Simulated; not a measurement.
# Cu2Ag2S2, a composed functional: a self-consistent calculation at fixed positions

Program: an electronic-structure code (development build), plane waves with its own PAW datasets. The cell is a known structure type with other elements put in, then strained and with its atoms displaced. It was generated, and needn't be a real material.

## Input

Lengths are in Å, energies in eV and positions fractional. Keys for the starting density, mixing and convergence are left out.

```yaml
crystal:
  lattice:
    - [3.901924, 0.053516, 0.013681]
    - [0.05306, 4.000037, -0.012515]
    - [0.02103, -0.019403, 6.359274]
  atoms:
    - { symbol: Cu, position: [0.262122, 0.755857, 0.115531] }
    - { symbol: Cu, position: [0.708541, 0.223014, 0.922794] }
    - { symbol: Ag, position: [0.285919, 0.300063, 0.4426] }
    - { symbol: Ag, position: [0.745758, 0.733243, 0.562858] }
    - { symbol: S, position: [0.253823, 0.234829, 0.854173] }
    - { symbol: S, position: [0.720077, 0.726746, 0.071787] }
kpoints:
  mp_grid: { grid: [5, 5, 3], shift: [0.0, 0.0, 0.5] }
magnetization:
  spin_polarized: false
scf:
  occupations: { method: cold, width: 0.0211 }
  lower_state_search: "off"
hamiltonian:
  pseudopotentials: { kind: paw }
  xc: { exchange: { rpw86: 0.42, b88: 0.58 }, correlation: lda }
basis:
  ecutwfc: 420
```

## Result

- Free energy: -30544.2958 eV per cell, -5090.7160 eV per atom (its zero depends on the PAW datasets)
- Energy extrapolated to zero smearing: -30544.2957 eV per cell
- Valence electrons: 88
- k-points at the start of the run: 38
- Spin: not polarised

Electrons near each atom are the smooth valence density's integral over a sphere (radii in Å: Cu 1.40, Ag 1.40, S 1.32). The spheres may overlap, only waves up to 11 Å⁻¹ are summed, and the values aren't ionic charges.

| Atom | Electrons |
|---|---|
| Cu 1 | 19.40 |
| Cu 2 | 19.70 |
| Ag 3 | 18.03 |
| Ag 4 | 17.95 |
| S 5 | 6.08 |
| S 6 | 6.30 |

Long-wave Fourier components of the smooth valence density, as the integral over the cell of the density times exp(-iG·r), in electrons:

| h k l | d, Å | Re | Im |
|---|---|---|---|
| 0 0 1 | 6.359 | 4.57 | -1.14 |
| 0 1 0 | 3.999 | -3.09 | 0.90 |
| 1 0 0 | 3.901 | -9.85 | -0.23 |
| 0 1 -1 | 3.395 | -3.51 | -3.63 |
| 0 1 1 | 3.376 | 19.0 | 0.84 |
| 1 0 1 | 3.335 | -24.7 | 2.45 |
| 1 0 -1 | 3.315 | 21.1 | 2.28 |
| 0 0 2 | 3.179 | 30.4 | -2.58 |
| 1 1 0 | 2.831 | -0.14 | 7.97 |
| 1 -1 0 | 2.755 | 0.29 | -0.76 |
| 1 1 1 | 2.587 | 36.0 | -5.71 |
| 1 1 -1 | 2.586 | 38.5 | 3.98 |
| 1 -1 1 | 2.537 | -37.4 | 2.84 |
| 1 -1 -1 | 2.520 | -41.0 | -4.53 |

This state isn't known to be the ground state.
